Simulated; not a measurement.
# Mo, r2SCAN: a self-consistent calculation at fixed positions

Program: an electronic-structure code (development build), plane waves with its own PAW datasets. The cell is a known structure type with other elements put in, then strained and with its atoms displaced. It was generated, and needn't be a real material.

## Input

Lengths are in Å, energies in eV and positions fractional. Keys for the starting density, mixing and convergence are left out.

```yaml
crystal:
  lattice:
    - [-1.631775, 1.5631, 1.643532]
    - [1.57761, -1.57716, 1.603426]
    - [1.665285, 1.610669, -1.657592]
  atoms:
    - { symbol: Mo, position: [0.991871, 0.970279, 0.003482] }
kpoints:
  mp_grid: { grid: [8, 8, 8], shift: [0.0, 0.5, 0.0] }
magnetization:
  spin_polarized: false
scf:
  occupations: { method: fermi_dirac }
  lower_state_search: "off"
hamiltonian:
  pseudopotentials: { kind: paw }
  xc: r2scan
basis:
  ecutwfc: 500
```

## Result

- Free energy: -4967.5493 eV per cell, -4967.5493 eV per atom (its zero depends on the PAW datasets)
- Energy extrapolated to zero smearing: -4967.5412 eV per cell
- Valence electrons: 14
- k-points at the start of the run: 256
- Spin: not polarised

Electrons near each atom are the smooth valence density's integral over a sphere (radii in Å: Mo 1.40). The spheres may overlap, only waves up to 11 Å⁻¹ are summed, and the values aren't ionic charges.

| Atom | Electrons |
|---|---|
| Mo 1 | 12.67 |

Long-wave Fourier components of the smooth valence density, as its integral over the cell times exp(-iG·r), in electrons:

| h k l | d, Å | Re | Im |
|---|---|---|---|
| 1 0 -1 | 2.332 | 5.53 | 0.40 |
| 0 0 1 | 2.291 | 5.40 | -0.12 |
| 0 1 -1 | 2.278 | 5.23 | 1.11 |
| 1 0 0 | 2.260 | 5.27 | 0.27 |
| 0 1 0 | 2.256 | 5.17 | 0.98 |
| 1 -1 0 | 2.244 | 5.17 | -0.70 |
| 1 1 -1 | 1.623 | 2.61 | 0.69 |
| 1 -1 -1 | 1.621 | 2.67 | -0.31 |
| 1 -1 1 | 1.587 | 2.51 | -0.40 |
| 1 0 -2 | 1.345 | 1.55 | 0.15 |
| 1 1 -2 | 1.343 | 1.48 | 0.43 |
| 2 0 -1 | 1.326 | 1.47 | 0.18 |
| 0 1 -2 | 1.325 | 1.41 | 0.33 |
| 2 -1 -1 | 1.322 | 1.45 | -0.09 |

This state isn't known to be the ground state.
